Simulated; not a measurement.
# H4Br4, r2SCAN: a self-consistent calculation at fixed positions

Program: an electronic-structure code (development build), plane waves with its own PAW datasets. The cell is a slab in vacuum. It was generated, and needn't be a real material.

## Input

Lengths are in Å, energies in eV and positions fractional. Keys for the starting density, mixing and convergence are left out.

```yaml
crystal:
  lattice:
    - [3.961964, 0.0, 0.0]
    - [0.253653, -4.049677, 0.0]
    - [0.0, 0.0, 25.95048577]
  atoms:
    - { symbol: H, position: [0.75108, 0.284153, 0.32754686] }
    - { symbol: H, position: [0.24997, 0.828154, 0.44308647] }
    - { symbol: H, position: [0.758739, 0.35994, 0.55107508] }
    - { symbol: H, position: [0.282751, 0.918451, 0.6720887] }
    - { symbol: Br, position: [0.264693, 0.790234, 0.33115509] }
    - { symbol: Br, position: [0.738842, 0.338905, 0.44424691] }
    - { symbol: Br, position: [0.322253, 0.83036, 0.55547115] }
    - { symbol: Br, position: [0.842859, 0.399389, 0.67245315] }
kpoints:
  mp_grid: { grid: [5, 5, 1], shift: [0.0, 0.0, 0.0] }
magnetization:
  spin_polarized: false
scf:
  occupations: { method: gaussian, width: 0.075 }
  lower_state_search: "off"
hamiltonian:
  pseudopotentials: { kind: paw }
  xc: r2scan
efield:
  axis: 3
  dipole_correction: true
  amplitude: 0.284
basis:
  ecutwfc: 500
```

## Result

- Free energy: -11225.0615 eV per cell, -1403.1327 eV per atom (its zero depends on the PAW datasets)
- Energy extrapolated to zero smearing: -11225.0591 eV per cell
- Valence electrons: 32
- k-points at the start of the run: 13
- Spin: not polarised

Electrons near each atom are the smooth valence density's integral over a sphere (radii in Å: H 0.66, Br 1.40). The spheres may overlap, only waves up to 11 Å⁻¹ are summed, and the values aren't ionic charges.

| Atom | Electrons |
|---|---|
| H 1 | 0.32 |
| H 2 | 0.31 |
| H 3 | 0.32 |
| H 4 | 0.32 |
| Br 5 | 5.80 |
| Br 6 | 5.81 |
| Br 7 | 5.81 |
| Br 8 | 5.79 |

Long-wave Fourier components of the smooth valence density, as its integral over the cell times exp(-iG·r), in electrons:

| h k l | d, Å | Re | Im |
|---|---|---|---|
| 0 0 1 | 25.951 | -22.4 | -0.02 |
| 0 0 2 | 12.975 | 3.39 | 0.26 |
| 0 0 3 | 8.650 | 7.06 | -0.46 |
| 0 0 4 | 6.488 | -3.02 | 0.20 |
| 0 0 5 | 5.190 | -5.12 | 0.37 |
| 0 0 6 | 4.325 | 5.02 | -0.63 |
| 0 1 0 | 4.050 | -2.30 | 1.49 |
| 0 1 1 | 4.001 | 4.08 | -2.99 |
| 0 1 -1 | 4.001 | -1.68 | 1.27 |
| 1 0 0 | 3.954 | -0.28 | -0.25 |
| 1 0 1 | 3.909 | -2.19 | 1.76 |
| 1 0 -1 | 3.909 | 4.45 | -1.78 |
| 0 1 2 | 3.866 | 0.09 | 0.42 |
| 0 1 -2 | 3.866 | 1.59 | -1.23 |

This state isn't known to be the ground state.
